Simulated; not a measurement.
# O4N4Nb4, PBE: a self-consistent calculation at fixed positions

Program: an electronic-structure code (development build), plane waves with its own PAW datasets. The cell is a slab in vacuum. It was generated, and needn't be a real material.

## Input

Lengths are in Å, energies in eV and positions fractional. Keys for the starting density, mixing and convergence are left out.

```yaml
crystal:
  lattice:
    - [6.986795, 0.0, 0.0]
    - [-2.950487, -6.548959, 0.0]
    - [0.0, 0.0, 14.674158]
  atoms:
    - { symbol: O, position: [0.042911, 0.694364, 0.004467] }
    - { symbol: O, position: [0.83753, 0.923241, 0.044552] }
    - { symbol: O, position: [0.601305, 0.657544, 0.173957] }
    - { symbol: O, position: [0.785692, 0.382644, 0.138863] }
    - { symbol: "N", position: [0.422857, 0.604816, 0.027641] }
    - { symbol: "N", position: [0.436653, 0.089854, 0.054468] }
    - { symbol: "N", position: [0.224305, 0.744182, 0.15547] }
    - { symbol: "N", position: [0.179505, 0.243099, 0.124268] }
    - { symbol: Nb, position: [0.105652, 0.939722, 0.085147] }
    - { symbol: Nb, position: [0.568764, 0.864286, 0.07846] }
    - { symbol: Nb, position: [0.514925, 0.416431, 0.100865] }
    - { symbol: Nb, position: [0.107433, 0.475935, 0.099441] }
kpoints:
  mp_grid: { grid: [3, 3, 1], shift: [0.5, 0.0, 0.0] }
magnetization:
  spin_polarized: false
scf:
  occupations: { method: fermi_dirac }
  lower_state_search: "off"
hamiltonian:
  pseudopotentials: { kind: paw }
  xc: pbe
basis:
  ecutwfc: 420
```

## Result

- Free energy: -22017.2237 eV per cell, -1834.7686 eV per atom (its zero depends on the PAW datasets)
- Energy extrapolated to zero smearing: -22017.2227 eV per cell
- Valence electrons: 96
- k-points at the start of the run: 5
- Spin: not polarised

Electrons near each atom are the smooth valence density's integral over a sphere (radii in Å: O 0.95, N 1.02, Nb 1.40). The spheres may overlap, only waves up to 11 Å⁻¹ are summed, and the values aren't ionic charges.

| Atom | Electrons |
|---|---|
| O 1 | 5.55 |
| O 2 | 5.84 |
| O 3 | 5.65 |
| O 4 | 5.58 |
| N 5 | 5.00 |
| N 6 | 4.73 |
| N 7 | 4.80 |
| N 8 | 4.94 |
| Nb 9 | 11.57 |
| Nb 10 | 11.89 |
| Nb 11 | 11.55 |
| Nb 12 | 11.54 |

Long-wave Fourier components of the smooth valence density, as its integral over the cell times exp(-iG·r), in electrons:

| h k l | d, Å | Re | Im |
|---|---|---|---|
| 0 0 1 | 14.674 | 76.0 | -48.7 |
| 0 0 2 | 7.337 | 31.2 | -68.0 |
| 0 1 0 | 6.549 | -7.06 | 14.6 |
| 1 0 0 | 6.370 | -4.18 | -8.53 |
| 0 1 1 | 5.980 | 1.63 | 19.5 |
| 0 1 -1 | 5.980 | -6.52 | 4.92 |
| 1 -1 0 | 5.948 | 4.73 | 1.11 |
| 1 0 1 | 5.843 | -5.98 | -3.50 |
| 1 0 -1 | 5.843 | 1.39 | -11.4 |
| 1 -1 1 | 5.512 | 4.73 | -2.34 |
| 1 -1 -1 | 5.512 | 2.31 | 3.81 |
| 0 0 3 | 4.891 | -7.78 | -54.0 |
| 0 1 2 | 4.886 | 10.6 | 14.8 |
| 0 1 -2 | 4.886 | 2.84 | 1.48 |

This state isn't known to be the ground state.
